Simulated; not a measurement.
# Os4Se8, r2SCAN +U: a self-consistent calculation at fixed positions

Program: an electronic-structure code (development build), plane waves with its own PAW datasets. The cell matches entry 5910034 of the Crystallography Open Database, at 0.980 times its volume per atom.

## Input

Lengths are in Å, energies in eV and positions fractional. Keys for the starting density, mixing and convergence are left out.

```yaml
crystal:
  lattice:
    - [5.890762, 0.0, 0.0]
    - [0.0, 5.890762, 0.0]
    - [0.0, 0.0, 5.890762]
  atoms:
    - { symbol: Os, position: [0.0, 0.0, 0.0] }
    - { symbol: Os, position: [0.5, 0.0, 0.5] }
    - { symbol: Os, position: [0.5, 0.5, 0.0] }
    - { symbol: Os, position: [0.0, 0.5, 0.5] }
    - { symbol: Se, position: [0.384, 0.384, 0.384] }
    - { symbol: Se, position: [0.116, 0.616, 0.884] }
    - { symbol: Se, position: [0.884, 0.116, 0.616] }
    - { symbol: Se, position: [0.616, 0.884, 0.116] }
    - { symbol: Se, position: [0.616, 0.616, 0.616] }
    - { symbol: Se, position: [0.884, 0.384, 0.116] }
    - { symbol: Se, position: [0.116, 0.884, 0.384] }
    - { symbol: Se, position: [0.384, 0.116, 0.884] }
kpoints:
  mp_grid: { grid: [3, 3, 3], shift: [0.0, 0.0, 0.0] }
magnetization:
  spin_polarized: false
scf:
  occupations: { method: tetrahedron }
  lower_state_search: "off"
hamiltonian:
  pseudopotentials: { kind: paw }
  xc: r2scan
  hubbard:
    projectors: all-electron-ortho-atomic
    sites: [{ species: Os, l: d, u_eff: 1.49 }]
basis:
  ecutwfc: 500
```

## Result

- Free energy: -89413.5279 eV per cell, -7451.1273 eV per atom (its zero depends on the PAW datasets)
- Valence electrons: 192
- k-points at the start of the run: 4
- Spin: not polarised

Electrons near each atom are the smooth valence density's integral over a sphere (radii in Å: Os 1.40, Se 1.40). The spheres may overlap, only waves up to 11 Å⁻¹ are summed, and the values aren't ionic charges.

| Atom | Electrons |
|---|---|
| Os 1 | 15.20 |
| Os 2 | 15.20 |
| Os 3 | 15.20 |
| Os 4 | 15.20 |
| Se 5 | 15.41 |
| Se 6 | 15.41 |
| Se 7 | 15.41 |
| Se 8 | 15.41 |
| Se 9 | 15.41 |
| Se 10 | 15.41 |
| Se 11 | 15.41 |
| Se 12 | 15.41 |

Eigenvalues of the Hubbard occupation matrices (for one spin):

- Os 1 5d: 0.48 0.48 0.88 0.88 0.92
- Os 2 5d: 0.48 0.48 0.88 0.88 0.92
- Os 3 5d: 0.48 0.48 0.88 0.88 0.92
- Os 4 5d: 0.48 0.48 0.88 0.88 0.92

Long-wave Fourier components of the smooth valence density, as the integral over the cell of the density times exp(-iG·r), in electrons:

| h k l | d, Å | Re | Im |
|---|---|---|---|
| 1 1 1 | 3.401 | 2.50 | 0.00 |
| 1 1 -1 | 3.401 | 2.50 | 0.00 |
| 1 -1 1 | 3.401 | 2.50 | 0.00 |
| 1 -1 -1 | 3.401 | 2.50 | 0.00 |
| 0 0 2 | 2.945 | 45.7 | 0.00 |
| 0 2 0 | 2.945 | 45.7 | 0.00 |
| 2 0 0 | 2.945 | 45.7 | 0.00 |
| 0 2 1 | 2.634 | 52.3 | 0.00 |
| 0 2 -1 | 2.634 | -52.3 | 0.00 |
| 1 0 2 | 2.634 | 52.3 | 0.00 |
| 1 0 -2 | 2.634 | -52.3 | 0.00 |
| 2 1 0 | 2.634 | 52.3 | 0.00 |
| 2 -1 0 | 2.634 | -52.3 | 0.00 |
| 1 1 2 | 2.405 | -36.5 | 0.00 |

This state isn't known to be the ground state.
